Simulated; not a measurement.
# BaF6Cr, r2SCAN: a self-consistent calculation at fixed positions

Program: an electronic-structure code (development build), plane waves with its own PAW datasets. The cell matches entry 1525278 of the Crystallography Open Database, at 1.024 times its volume per atom.

## Input

Lengths are in Å, energies in eV and positions fractional. Keys for the starting density, mixing and convergence are left out.

```yaml
crystal:
  lattice:
    - [3.69259936, 2.13192184, 2.39756929]
    - [-3.69259936, 2.13192184, 2.39756929]
    - [0.0, -4.26384368, 2.39756929]
  atoms:
    - { symbol: Ba, position: [0.5, 0.5, 0.5] }
    - { symbol: F, position: [0.26, 0.897, 0.26] }
    - { symbol: F, position: [0.26, 0.26, 0.897] }
    - { symbol: F, position: [0.897, 0.26, 0.26] }
    - { symbol: F, position: [0.74, 0.103, 0.74] }
    - { symbol: F, position: [0.103, 0.74, 0.74] }
    - { symbol: F, position: [0.74, 0.74, 0.103] }
    - { symbol: Cr, position: [0.0, 0.0, 0.0] }
kpoints:
  mp_grid: { grid: [4, 4, 4], shift: [0.0, 0.0, 0.0] }
magnetization:
  spin_polarized: false
scf:
  occupations: { method: fermi_dirac, width: 0.0253 }
  lower_state_search: "off"
hamiltonian:
  pseudopotentials: { kind: paw }
  xc: r2scan
basis:
  ecutwfc: 500
```

## Result

- Free energy: -14213.5593 eV per cell, -1776.6949 eV per atom (its zero depends on the PAW datasets)
- Energy extrapolated to zero smearing: -14213.5327 eV per cell
- Valence electrons: 66
- k-points at the start of the run: 13
- Spin: not polarised

Electrons near each atom are the smooth valence density's integral over a sphere (radii in Å: Ba 1.40, F 0.96, Cr 1.40). The spheres may overlap, only waves up to 11 Å⁻¹ are summed, and the values aren't ionic charges.

| Atom | Electrons |
|---|---|
| Ba 1 | 7.28 |
| F 2 | 6.73 |
| F 3 | 6.73 |
| F 4 | 6.73 |
| F 5 | 6.73 |
| F 6 | 6.73 |
| F 7 | 6.73 |
| Cr 8 | 15.01 |

Long-wave Fourier components of the smooth valence density, as its integral over the cell times exp(-iG·r), in electrons:

| h k l | d, Å | Re | Im |
|---|---|---|---|
| 0 0 1 | 4.779 | 13.9 | 0.00 |
| 0 1 0 | 4.779 | 13.9 | 0.00 |
| 1 0 0 | 4.779 | 13.9 | 0.00 |
| 0 1 -1 | 3.693 | 11.2 | 0.00 |
| 1 0 -1 | 3.693 | 11.2 | 0.00 |
| 1 -1 0 | 3.693 | 11.2 | 0.00 |
| 0 1 1 | 3.135 | 14.2 | 0.00 |
| 1 1 0 | 3.135 | 14.2 | 0.00 |
| 1 0 1 | 3.135 | 14.2 | 0.00 |
| 1 1 -1 | 2.922 | 15.2 | 0.00 |
| 1 -1 1 | 2.922 | 15.2 | 0.00 |
| 1 -1 -1 | 2.922 | 15.2 | 0.00 |
| 1 1 1 | 2.398 | -19.0 | 0.00 |
| 0 0 2 | 2.390 | -6.43 | 0.00 |

This state isn't known to be the ground state.
